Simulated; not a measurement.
# Zn2P2Ca, a composed functional: a self-consistent calculation at fixed positions

Program: an electronic-structure code (development build), plane waves with its own PAW datasets. The cell is a known structure type with other elements put in, at an estimated volume, with no exact symmetry. It was generated, and needn't be a real material.

## Input

Lengths are in Å, energies in eV and positions fractional. Keys for the starting density, mixing and convergence are left out.

```yaml
crystal:
  lattice:
    - [1.94268352, 3.44512075, 0.0294149]
    - [-2.02676996, 3.49366775, 0.01758432]
    - [0.02002678, 0.04593754, 6.74289065]
  atoms:
    - { symbol: Zn, position: [0.354125, 0.31923, 0.635562] }
    - { symbol: Zn, position: [0.654158, 0.688886, 0.376784] }
    - { symbol: P, position: [0.336168, 0.329759, 0.260465] }
    - { symbol: P, position: [0.661902, 0.673923, 0.750128] }
    - { symbol: Ca, position: [0.984203, 0.009393, 0.99264] }
kpoints:
  mp_grid: { grid: [5, 5, 3], shift: [0.5, 0.0, 0.5] }
magnetization:
  spin_polarized: false
scf:
  occupations: { method: fermi_dirac }
  lower_state_search: "off"
hamiltonian:
  pseudopotentials: { kind: paw }
  xc: { exchange: pbe, correlation: lyp }
basis:
  ecutwfc: 420
```

## Result

- Free energy: -9973.1488 eV per cell, -1994.6298 eV per atom (its zero depends on the PAW datasets)
- Energy extrapolated to zero smearing: -9973.1486 eV per cell
- Valence electrons: 44
- k-points at the start of the run: 38
- Spin: not polarised

Electrons near each atom are the smooth valence density's integral over a sphere (radii in Å: Zn 1.40, P 1.39, Ca 1.40). The spheres may overlap, only waves up to 11 Å⁻¹ are summed, and the values aren't ionic charges.

| Atom | Electrons |
|---|---|
| Zn 1 | 11.41 |
| Zn 2 | 11.40 |
| P 3 | 4.69 |
| P 4 | 4.74 |
| Ca 5 | 8.54 |

Long-wave Fourier components of the smooth valence density, as its integral over the cell times exp(-iG·r), in electrons:

| h k l | d, Å | Re | Im |
|---|---|---|---|
| 0 0 1 | 6.742 | -6.77 | 0.97 |
| 0 1 0 | 3.482 | -3.27 | -0.16 |
| 1 1 0 | 3.468 | -5.42 | 0.73 |
| 1 0 0 | 3.409 | -6.88 | 0.89 |
| 0 0 2 | 3.371 | 0.47 | 0.98 |
| 1 1 1 | 3.102 | 4.54 | 0.78 |
| 0 1 1 | 3.095 | 18.4 | -0.95 |
| 0 1 -1 | 3.092 | 2.57 | -0.61 |
| 1 1 -1 | 3.067 | 19.0 | -0.34 |
| 1 0 1 | 3.057 | 19.3 | -0.17 |
| 1 0 -1 | 3.028 | 5.80 | 0.40 |
| 1 1 2 | 2.434 | 18.6 | -1.15 |
| 0 1 2 | 2.424 | -7.54 | 1.44 |
| 0 1 -2 | 2.420 | 19.2 | 0.07 |

This state isn't known to be the ground state.
